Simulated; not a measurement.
# YSn3, a composed functional: a self-consistent calculation at fixed positions

Program: an electronic-structure code (development build), plane waves with its own PAW datasets. The cell is a known structure type with other elements put in, at an estimated volume, with no exact symmetry. It was generated, and needn't be a real material.

## Input

Lengths are in Å, energies in eV and positions fractional. Keys for the starting density, mixing and convergence are left out.

```yaml
crystal:
  lattice:
    - [4.61312512, -0.04822158, 0.00652404]
    - [-0.04822158, 4.64524846, 0.05069977]
    - [0.00652404, 0.05069977, 4.71705794]
  atoms:
    - { symbol: "Y", position: [0.942762, 0.91615, 0.990584] }
    - { symbol: Sn, position: [0.983716, 0.489619, 0.403781] }
    - { symbol: Sn, position: [0.410323, 0.911781, 0.492487] }
    - { symbol: Sn, position: [0.498528, 0.575208, 0.036359] }
kpoints:
  mp_grid: { grid: [4, 4, 4], shift: [0.5, 0.0, 0.5] }
magnetization:
  spin_polarized: false
scf:
  occupations: { method: fermi_dirac }
  lower_state_search: "off"
hamiltonian:
  pseudopotentials: { kind: paw }
  xc: { exchange: r2scan, correlation: pbe }
basis:
  ecutwfc: 500
```

## Result

- Free energy: -21972.8798 eV per cell, -5493.2200 eV per atom (its zero depends on the PAW datasets)
- Energy extrapolated to zero smearing: -21972.8429 eV per cell
- Valence electrons: 53
- k-points at the start of the run: 32
- Spin: not polarised

Electrons near each atom are the smooth valence density's integral over a sphere (radii in Å: Y 1.40, Sn 1.40). The spheres may overlap, only waves up to 11 Å⁻¹ are summed, and the values aren't ionic charges.

| Atom | Electrons |
|---|---|
| Y 1 | 9.07 |
| Sn 2 | 12.40 |
| Sn 3 | 12.37 |
| Sn 4 | 12.53 |

Long-wave Fourier components of the smooth valence density, as its integral over the cell times exp(-iG·r), in electrons:

| h k l | d, Å | Re | Im |
|---|---|---|---|
| 0 0 1 | 4.716 | -1.53 | -8.74 |
| 0 1 0 | 4.644 | -4.66 | 13.8 |
| 1 0 0 | 4.612 | -2.05 | -2.06 |
| 0 1 1 | 3.345 | -2.31 | 9.57 |
| 1 -1 0 | 3.307 | -4.13 | 2.65 |
| 1 0 1 | 3.303 | -2.85 | 3.55 |
| 1 0 -1 | 3.292 | -3.18 | 8.27 |
| 0 1 -1 | 3.274 | -3.68 | -3.89 |
| 1 1 0 | 3.239 | -1.18 | -8.74 |
| 1 -1 -1 | 2.725 | 24.0 | -0.48 |
| 1 1 1 | 2.692 | 16.5 | 10.9 |
| 1 -1 1 | 2.691 | 24.9 | 6.13 |
| 1 1 -1 | 2.648 | 20.0 | 4.84 |
| 0 0 2 | 2.358 | 18.1 | 4.13 |

This state isn't known to be the ground state.
